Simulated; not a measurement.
# HgI6, a composed functional: a self-consistent calculation at fixed positions

Program: an electronic-structure code (development build), plane waves with its own PAW datasets. The system is an isolated atom, molecule or cluster in a periodic box.

## Input

Lengths are in Å, energies in eV and positions fractional. Keys for the starting density, mixing and convergence are left out.

```yaml
crystal:
  lattice:
    - [15.921964, 0.0, 0.0]
    - [0.0, 15.921964, 0.0]
    - [0.0, 0.0, 15.921964]
  atoms:
    - { symbol: Hg, position: [0.5, 0.5, 0.5] }
    - { symbol: I, position: [0.664672756, 0.5, 0.5] }
    - { symbol: I, position: [0.5, 0.664672756, 0.5] }
    - { symbol: I, position: [0.335327244, 0.5, 0.5] }
    - { symbol: I, position: [0.5, 0.335327244, 0.5] }
    - { symbol: I, position: [0.5, 0.5, 0.664672756] }
    - { symbol: I, position: [0.5, 0.5, 0.335327244] }
kpoints:
  mp_grid: { grid: [1, 1, 1], shift: [0.0, 0.0, 0.0] }
magnetization:
  spin_polarized: false
scf:
  occupations: { method: fermi_dirac, width: 0.0635 }
  lower_state_search: "off"
hamiltonian:
  pseudopotentials: { kind: paw }
  xc: { exchange: b88, correlation: pbe }
basis:
  ecutwfc: 420
```

## Result

- Free energy: -59060.7703 eV per cell, -8437.2529 eV per atom (its zero depends on the PAW datasets)
- Energy extrapolated to zero smearing: -59060.6261 eV per cell
- Valence electrons: 122
- k-points at the start of the run: 1
- Spin: not polarised

Electrons near each atom are the smooth valence density's integral over a sphere (radii in Å: Hg 1.40, I 1.40). The spheres may overlap, only waves up to 11 Å⁻¹ are summed, and the values aren't ionic charges.

| Atom | Electrons |
|---|---|
| Hg 1 | 18.96 |
| I 2 | 15.06 |
| I 3 | 15.06 |
| I 4 | 15.06 |
| I 5 | 15.06 |
| I 6 | 15.06 |
| I 7 | 15.06 |

Long-wave Fourier components of the smooth valence density, as its integral over the cell times exp(-iG·r), in electrons:

| h k l | d, Å | Re | Im |
|---|---|---|---|
| 0 0 1 | 15.922 | -103 | 0.00 |
| 0 1 0 | 15.922 | -103 | 0.00 |
| 1 0 0 | 15.922 | -103 | 0.00 |
| 0 1 1 | 11.258 | 85.0 | 0.00 |
| 0 1 -1 | 11.258 | 85.0 | 0.00 |
| 1 0 1 | 11.258 | 85.0 | 0.00 |
| 1 0 -1 | 11.258 | 85.0 | 0.00 |
| 1 1 0 | 11.258 | 85.0 | 0.00 |
| 1 -1 0 | 11.258 | 85.0 | 0.00 |
| 1 1 1 | 9.193 | -67.6 | 0.00 |
| 1 1 -1 | 9.193 | -67.6 | 0.00 |
| 1 -1 1 | 9.193 | -67.6 | 0.00 |
| 1 -1 -1 | 9.193 | -67.6 | 0.00 |
| 0 0 2 | 7.961 | 65.7 | 0.00 |

This state isn't known to be the ground state.
